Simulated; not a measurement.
# La2O6Mn2, a composed functional: a self-consistent calculation at fixed positions

Program: an electronic-structure code (development build), plane waves with its own PAW datasets. The cell is a slab in vacuum. It was generated, and needn't be a real material.

## Input

Lengths are in Å, energies in eV and positions fractional. Keys for the starting density, mixing and convergence are left out.

```yaml
crystal:
  lattice:
    - [8.839154, 0.0, 0.0]
    - [0.006783, 3.919884, 0.0]
    - [0.0, 0.0, 17.846471]
  atoms:
    - { symbol: La, position: [0.878381, 0.985687, 0.038875] }
    - { symbol: La, position: [0.491891, 0.02177, 0.123503] }
    - { symbol: O, position: [0.704788, 0.470858, 0.081383] }
    - { symbol: O, position: [0.271649, 0.522552, 0.166355] }
    - { symbol: O, position: [0.399061, 0.477774, 0.020706] }
    - { symbol: O, position: [0.000973, 0.48032, 0.123844] }
    - { symbol: O, position: [0.198004, 0.022451, 0.062466] }
    - { symbol: O, position: [0.780157, 0.970472, 0.168637] }
    - { symbol: Mn, position: [0.214968, 0.45428, 0.077342] }
    - { symbol: Mn, position: [0.816856, 0.494374, 0.172682] }
kpoints:
  mp_grid: { grid: [2, 5, 1], shift: [0.0, 0.0, 0.0] }
magnetization:
  spin_polarized: false
scf:
  occupations: { method: cold, width: 0.2778 }
  lower_state_search: "off"
hamiltonian:
  pseudopotentials: { kind: paw }
  xc: { exchange: r2scan, correlation: pbesol }
basis:
  ecutwfc: 500
```

## Result

- Free energy: -23784.8615 eV per cell, -2378.4862 eV per atom (its zero depends on the PAW datasets)
- Energy extrapolated to zero smearing: -23784.8509 eV per cell
- Valence electrons: 88
- k-points at the start of the run: 6
- Spin: not polarised

Electrons near each atom are the smooth valence density's integral over a sphere (radii in Å: La 1.40, O 0.95, Mn 1.40). The spheres may overlap, only waves up to 11 Å⁻¹ are summed, and the values aren't ionic charges.

| Atom | Electrons |
|---|---|
| La 1 | 8.12 |
| La 2 | 8.01 |
| O 3 | 5.68 |
| O 4 | 5.66 |
| O 5 | 5.55 |
| O 6 | 5.66 |
| O 7 | 5.69 |
| O 8 | 5.70 |
| Mn 9 | 15.98 |
| Mn 10 | 15.14 |

Long-wave Fourier components of the smooth valence density, as its integral over the cell times exp(-iG·r), in electrons:

| h k l | d, Å | Re | Im |
|---|---|---|---|
| 0 0 1 | 17.846 | 64.6 | -50.6 |
| 0 0 2 | 8.923 | 15.6 | -64.3 |
| 1 0 0 | 8.839 | 7.89 | 1.34 |
| 1 0 1 | 7.921 | 11.3 | -9.98 |
| 1 0 -1 | 7.921 | -1.34 | 1.35 |
| 1 0 2 | 6.280 | 0.87 | -20.3 |
| 1 0 -2 | 6.280 | -2.44 | -7.26 |
| 0 0 3 | 5.949 | -18.9 | -40.2 |
| 1 0 3 | 4.935 | -15.2 | -16.8 |
| 1 0 -3 | 4.935 | 7.20 | -11.1 |
| 0 0 4 | 4.462 | -20.2 | -9.40 |
| 2 0 0 | 4.420 | -24.8 | 13.4 |
| 2 0 1 | 4.290 | -7.72 | 24.2 |
| 2 0 -1 | 4.290 | -24.7 | -9.25 |

This state isn't known to be the ground state.
